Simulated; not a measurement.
# S8Sc4Ag2, PBE: a self-consistent calculation at fixed positions

Program: an electronic-structure code (development build), plane waves with its own PAW datasets. The cell is disordered. It was generated, and needn't be a real material.

## Input

Lengths are in Å, energies in eV and positions fractional. Keys for the starting density, mixing and convergence are left out.

```yaml
crystal:
  lattice:
    - [7.177786, 0.403947, 0.312011]
    - [-1.036435, 7.971858, 0.183767]
    - [-0.05077, -0.150659, 6.028936]
  atoms:
    - { symbol: S, position: [0.535301, 0.856748, 0.967651] }
    - { symbol: S, position: [0.442819, 0.577631, 0.71398] }
    - { symbol: S, position: [0.797084, 0.072287, 0.860048] }
    - { symbol: S, position: [0.200565, 0.904801, 0.859443] }
    - { symbol: S, position: [0.646741, 0.439383, 0.298832] }
    - { symbol: S, position: [0.890763, 0.683745, 0.34077] }
    - { symbol: S, position: [0.561429, 0.738617, 0.365119] }
    - { symbol: S, position: [0.32791, 0.277078, 0.528768] }
    - { symbol: Sc, position: [0.656128, 0.083221, 0.427898] }
    - { symbol: Sc, position: [0.433322, 0.213997, 0.983539] }
    - { symbol: Sc, position: [0.248676, 0.548665, 0.226498] }
    - { symbol: Sc, position: [0.205153, 0.941895, 0.365862] }
    - { symbol: Ag, position: [0.953187, 0.465035, 0.750022] }
    - { symbol: Ag, position: [0.000874, 0.238201, 0.156444] }
kpoints:
  mp_grid: { grid: [3, 3, 3], shift: [0.0, 0.0, 0.5] }
magnetization:
  spin_polarized: false
scf:
  occupations: { method: fermi_dirac }
  lower_state_search: "off"
hamiltonian:
  pseudopotentials: { kind: paw }
  xc: pbe
basis:
  ecutwfc: 420
```

## Result

- Free energy: -30942.1827 eV per cell, -2210.1559 eV per atom (its zero depends on the PAW datasets)
- Energy extrapolated to zero smearing: -30942.0061 eV per cell
- Valence electrons: 130
- k-points at the start of the run: 14
- Spin: not polarised

Electrons near each atom are the smooth valence density's integral over a sphere (radii in Å: S 1.32, Sc 1.40, Ag 1.40). The spheres may overlap, only waves up to 11 Å⁻¹ are summed, and the values aren't ionic charges.

| Atom | Electrons |
|---|---|
| S 1 | 5.01 |
| S 2 | 5.03 |
| S 3 | 5.11 |
| S 4 | 5.07 |
| S 5 | 5.12 |
| S 6 | 5.14 |
| S 7 | 5.21 |
| S 8 | 5.11 |
| Sc 9 | 9.25 |
| Sc 10 | 9.22 |
| Sc 11 | 9.23 |
| Sc 12 | 9.22 |
| Ag 13 | 17.73 |
| Ag 14 | 17.96 |

Long-wave Fourier components of the smooth valence density, as its integral over the cell times exp(-iG·r), in electrons:

| h k l | d, Å | Re | Im |
|---|---|---|---|
| 0 1 0 | 8.020 | -6.13 | -19.4 |
| 1 0 0 | 7.173 | 9.80 | -5.70 |
| 0 0 1 | 6.028 | 3.32 | -14.3 |
| 1 -1 0 | 5.549 | -16.9 | 11.5 |
| 1 1 0 | 5.165 | -8.62 | -12.1 |
| 0 1 1 | 4.822 | -2.40 | -21.4 |
| 0 1 -1 | 4.815 | 4.42 | -2.46 |
| 1 0 1 | 4.693 | -0.75 | -3.02 |
| 1 0 -1 | 4.540 | 12.7 | -4.97 |
| 1 -1 1 | 4.134 | 9.51 | -2.73 |
| 1 -1 -1 | 4.033 | -10.0 | 20.0 |
| 0 2 0 | 4.010 | 5.34 | -3.51 |
| 1 1 1 | 3.972 | -4.37 | -18.2 |
| 1 1 -1 | 3.874 | 0.63 | 6.14 |

This state isn't known to be the ground state.
